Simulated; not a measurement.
# Co4Ti4Ge4, PBE +U: a self-consistent calculation at fixed positions

Program: an electronic-structure code (development build), plane waves with its own PAW datasets. The cell is a known structure type with other elements put in, at an estimated volume. It was generated, and needn't be a real material.

## Input

Lengths are in Å, energies in eV and positions fractional. Keys for the starting density, mixing and convergence are left out.

```yaml
crystal:
  lattice:
    - [6.162861, 0.0, 0.0]
    - [0.0, 3.680066, 0.0]
    - [0.0, 0.0, 7.047729]
  atoms:
    - { symbol: Co, position: [0.01789, 0.25, 0.67656], spin: 3.0 }
    - { symbol: Co, position: [0.48211, 0.75, 0.17656], spin: 3.0 }
    - { symbol: Co, position: [0.51789, 0.25, 0.82344], spin: -3.0 }
    - { symbol: Co, position: [0.98211, 0.75, 0.32344], spin: -3.0 }
    - { symbol: Ti, position: [0.15738, 0.25, 0.06922], spin: -1.0 }
    - { symbol: Ti, position: [0.34262, 0.75, 0.56922], spin: 1.0 }
    - { symbol: Ti, position: [0.65738, 0.25, 0.43078], spin: -1.0 }
    - { symbol: Ti, position: [0.84262, 0.75, 0.93078], spin: 1.0 }
    - { symbol: Ge, position: [0.27997, 0.25, 0.38311] }
    - { symbol: Ge, position: [0.22003, 0.75, 0.88311] }
    - { symbol: Ge, position: [0.77997, 0.25, 0.11689] }
    - { symbol: Ge, position: [0.72003, 0.75, 0.61689] }
kpoints:
  mp_grid: { grid: [3, 5, 3], shift: [0.5, 0.0, 0.0] }
magnetization:
  spin_polarized: true
scf:
  occupations: { method: fermi_dirac }
hamiltonian:
  pseudopotentials: { kind: paw }
  xc: pbe
  hubbard:
    sites:
      - { species: Co, l: d, u_eff: 3.81 }
      - { species: Ti, l: d, u_eff: 5.39 }
    projectors: all-electron-ortho-atomic
basis:
  ecutwfc: 420
```

## Result

- Free energy: -47650.7476 eV per cell, -3970.8956 eV per atom (its zero depends on the PAW datasets)
- Energy extrapolated to zero smearing: -47650.7146 eV per cell
- Valence electrons: 172
- k-points at the start of the run: 15
- Spin: collinear
- Total spin moment of the cell: about -11.8 μB

Electrons near each atom are the smooth valence density's integral over a sphere (radii in Å: Co 1.39, Ti 1.40, Ge 1.40). The spheres may overlap, only waves up to 11 Å⁻¹ are summed, and the values aren't ionic charges. The spin moments are the program's own, from other spheres that don't overlap.

| Atom | Electrons | Spin moment, μB |
|---|---|---|
| Co 1 | 16.63 | -1.77 |
| Co 2 | 16.63 | -1.77 |
| Co 3 | 16.63 | -1.77 |
| Co 4 | 16.63 | -1.77 |
| Ti 5 | 11.50 | -0.96 |
| Ti 6 | 11.50 | -0.97 |
| Ti 7 | 11.50 | -0.97 |
| Ti 8 | 11.50 | -0.96 |
| Ge 9 | 13.90 | 0.07 |
| Ge 10 | 13.90 | 0.07 |
| Ge 11 | 13.90 | 0.07 |
| Ge 12 | 13.90 | 0.07 |

Long-wave Fourier components of the smooth valence density, as its integral over the cell times exp(-iG·r), in electrons:

| h k l | d, Å | Re | Im |
|---|---|---|---|
| 1 0 1 | 4.639 | -0.60 | 0.00 |
| 1 0 -1 | 4.639 | -0.60 | 0.00 |
| 0 0 2 | 3.524 | -7.07 | 0.00 |
| 0 1 1 | 3.262 | 6.49 | 0.00 |
| 0 1 -1 | 3.262 | -6.49 | 0.00 |
| 2 0 0 | 3.081 | 1.29 | 0.00 |
| 1 0 2 | 3.059 | 15.1 | 0.00 |
| 1 0 -2 | 3.059 | -15.1 | 0.00 |
| 1 1 1 | 2.883 | 8.75 | 0.00 |
| 1 1 -1 | 2.883 | 8.75 | 0.00 |
| 1 -1 1 | 2.883 | -8.75 | 0.00 |
| 1 -1 -1 | 2.883 | -8.75 | 0.00 |
| 2 0 1 | 2.823 | 8.33 | 0.00 |
| 2 0 -1 | 2.823 | -8.33 | 0.00 |

This state isn't known to be the ground state.
